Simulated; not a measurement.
# Sb4Re2S4, PBE: a self-consistent calculation at fixed positions

Program: an electronic-structure code (development build), plane waves with its own PAW datasets. The cell is a known structure type with other elements put in, at an estimated volume. It was generated, and needn't be a real material.

## Input

Lengths are in Å, energies in eV and positions fractional. Keys for the starting density, mixing and convergence are left out.

```yaml
crystal:
  lattice:
    - [0.0, 3.878715, 0.0]
    - [5.266, -1.939357, 0.0]
    - [-0.046204, 1.939357, -11.067554]
  atoms:
    - { symbol: Sb, position: [0.9548, 0.7341, 0.8245] }
    - { symbol: Sb, position: [0.0452, 0.2659, 0.1755] }
    - { symbol: Sb, position: [0.8119, 0.2259, 0.6021] }
    - { symbol: Sb, position: [0.1881, 0.7741, 0.3979] }
    - { symbol: Re, position: [0.3942, 0.7728, 0.9844] }
    - { symbol: Re, position: [0.6058, 0.2272, 0.0156] }
    - { symbol: S, position: [0.2114, 0.1852, 0.7624] }
    - { symbol: S, position: [0.7886, 0.8148, 0.2376] }
    - { symbol: S, position: [0.5937, 0.779, 0.5916] }
    - { symbol: S, position: [0.4063, 0.221, 0.4084] }
kpoints:
  mp_grid: { grid: [5, 4, 2], shift: [0.5, 0.0, 0.5] }
magnetization:
  spin_polarized: false
scf:
  occupations: { method: fermi_dirac }
  lower_state_search: "off"
hamiltonian:
  pseudopotentials: { kind: paw }
  xc: pbe
basis:
  ecutwfc: 420
```

## Result

- Free energy: -51277.9416 eV per cell, -5127.7942 eV per atom (its zero depends on the PAW datasets)
- Energy extrapolated to zero smearing: -51277.8655 eV per cell
- Valence electrons: 114
- k-points at the start of the run: 20
- Spin: not polarised

Electrons near each atom are the smooth valence density's integral over a sphere (radii in Å: Sb 1.40, Re 1.40, S 1.32). The spheres may overlap, only waves up to 11 Å⁻¹ are summed, and the values aren't ionic charges.

| Atom | Electrons |
|---|---|
| Sb 1 | 13.21 |
| Sb 2 | 13.21 |
| Sb 3 | 13.04 |
| Sb 4 | 13.04 |
| Re 5 | 13.54 |
| Re 6 | 13.54 |
| S 7 | 5.32 |
| S 8 | 5.32 |
| S 9 | 5.35 |
| S 10 | 5.35 |

Long-wave Fourier components of the smooth valence density, as its integral over the cell times exp(-iG·r), in electrons:

| h k l | d, Å | Re | Im |
|---|---|---|---|
| 0 0 1 | 11.068 | 9.85 | 0.00 |
| 0 0 2 | 5.534 | 11.0 | 0.00 |
| 0 1 0 | 5.266 | 10.1 | 0.00 |
| 0 1 -1 | 4.763 | 4.72 | 0.00 |
| 0 1 1 | 4.747 | -7.69 | 0.00 |
| 0 1 -2 | 3.823 | 36.0 | 0.00 |
| 0 1 2 | 3.807 | -30.1 | 0.00 |
| 0 0 3 | 3.689 | 5.12 | 0.00 |
| 1 0 0 | 3.592 | 7.72 | 0.00 |
| 1 -1 1 | 3.592 | 7.72 | 0.00 |
| 1 0 1 | 3.591 | -18.3 | 0.00 |
| 1 -1 0 | 3.591 | -18.3 | 0.00 |
| 1 0 -1 | 3.266 | 2.71 | 0.00 |
| 1 -1 2 | 3.266 | 2.72 | 0.00 |

This state isn't known to be the ground state.
